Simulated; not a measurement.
# CsAlRe2O8, LDA with spin-orbit coupling: a self-consistent calculation at fixed positions

Program: an electronic-structure code (development build), plane waves with its own PAW datasets. The cell is a known structure type with other elements put in, at an estimated volume. It was generated, and needn't be a real material.

## Input

Lengths are in Å, energies in eV and positions fractional. Keys for the starting density, mixing and convergence are left out.

```yaml
crystal:
  lattice:
    - [5.54107, 0.0, 0.0]
    - [-2.770535, 4.798711, 0.0]
    - [0.0, 0.0, 8.022623]
  atoms:
    - { symbol: Cs, position: [0.0, 0.0, 0.0] }
    - { symbol: Al, position: [0.0, 0.0, 0.5] }
    - { symbol: Re, position: [0.33333, 0.66667, 0.70401] }
    - { symbol: Re, position: [0.66667, 0.33333, 0.29599] }
    - { symbol: O, position: [0.33333, 0.66667, 0.9182] }
    - { symbol: O, position: [0.66667, 0.33333, 0.0818] }
    - { symbol: O, position: [0.1585, 0.317, 0.6377] }
    - { symbol: O, position: [0.683, 0.8415, 0.6377] }
    - { symbol: O, position: [0.1585, 0.8415, 0.6377] }
    - { symbol: O, position: [0.317, 0.1585, 0.3623] }
    - { symbol: O, position: [0.8415, 0.683, 0.3623] }
    - { symbol: O, position: [0.8415, 0.1585, 0.3623] }
kpoints:
  mp_grid: { grid: [4, 4, 3], shift: [0.0, 0.0, 0.0] }
magnetization:
  noncollinear: true
  spin_orbit: true
scf:
  occupations: { method: gaussian, width: 0.0122 }
hamiltonian:
  pseudopotentials: { kind: paw_fr }
  xc: lda
basis:
  ecutwfc: 420
```

## Result

- Free energy: -31732.1328 eV per cell, -2644.3444 eV per atom (its zero depends on the PAW datasets)
- Energy extrapolated to zero smearing: -31732.1319 eV per cell
- Valence electrons: 90
- k-points at the start of the run: 9
- Spin: spinor wavefunctions, with every site's spin moment under 0.01 μB

Electrons near each atom are the smooth valence density's integral over a sphere (radii in Å: Cs 1.40, Al 1.40, Re 1.40, O 0.95). The spheres may overlap, only waves up to 11 Å⁻¹ are summed, and the values aren't ionic charges.

| Atom | Electrons |
|---|---|
| Cs 1 | 6.67 |
| Al 2 | 3.91 |
| Re 3 | 15.56 |
| Re 4 | 15.56 |
| O 5 | 5.72 |
| O 6 | 5.72 |
| O 7 | 5.81 |
| O 8 | 5.81 |
| O 9 | 5.81 |
| O 10 | 5.81 |
| O 11 | 5.81 |
| O 12 | 5.81 |

Long-wave Fourier components of the smooth valence density, as its integral over the cell times exp(-iG·r), in electrons:

| h k l | d, Å | Re | Im |
|---|---|---|---|
| 0 0 1 | 8.023 | -14.9 | 0.00 |
| 1 0 0 | 4.799 | -2.26 | 0.00 |
| 1 -1 0 | 4.799 | -2.26 | 0.00 |
| 0 1 0 | 4.799 | -2.26 | 0.00 |
| 1 0 1 | 4.118 | 25.2 | 0.00 |
| 1 0 -1 | 4.118 | -30.0 | 0.00 |
| 1 -1 1 | 4.118 | -30.0 | 0.00 |
| 1 -1 -1 | 4.118 | 25.2 | 0.00 |
| 0 1 1 | 4.118 | -30.0 | 0.00 |
| 0 1 -1 | 4.118 | 25.2 | 0.00 |
| 0 0 2 | 4.011 | -10.8 | 0.00 |
| 1 0 2 | 3.078 | -0.80 | 0.00 |
| 1 0 -2 | 3.078 | 15.0 | 0.00 |
| 1 -1 2 | 3.078 | 15.0 | 0.00 |

A later search on this cell and these settings reached a lower state, so the state above isn't the ground state.
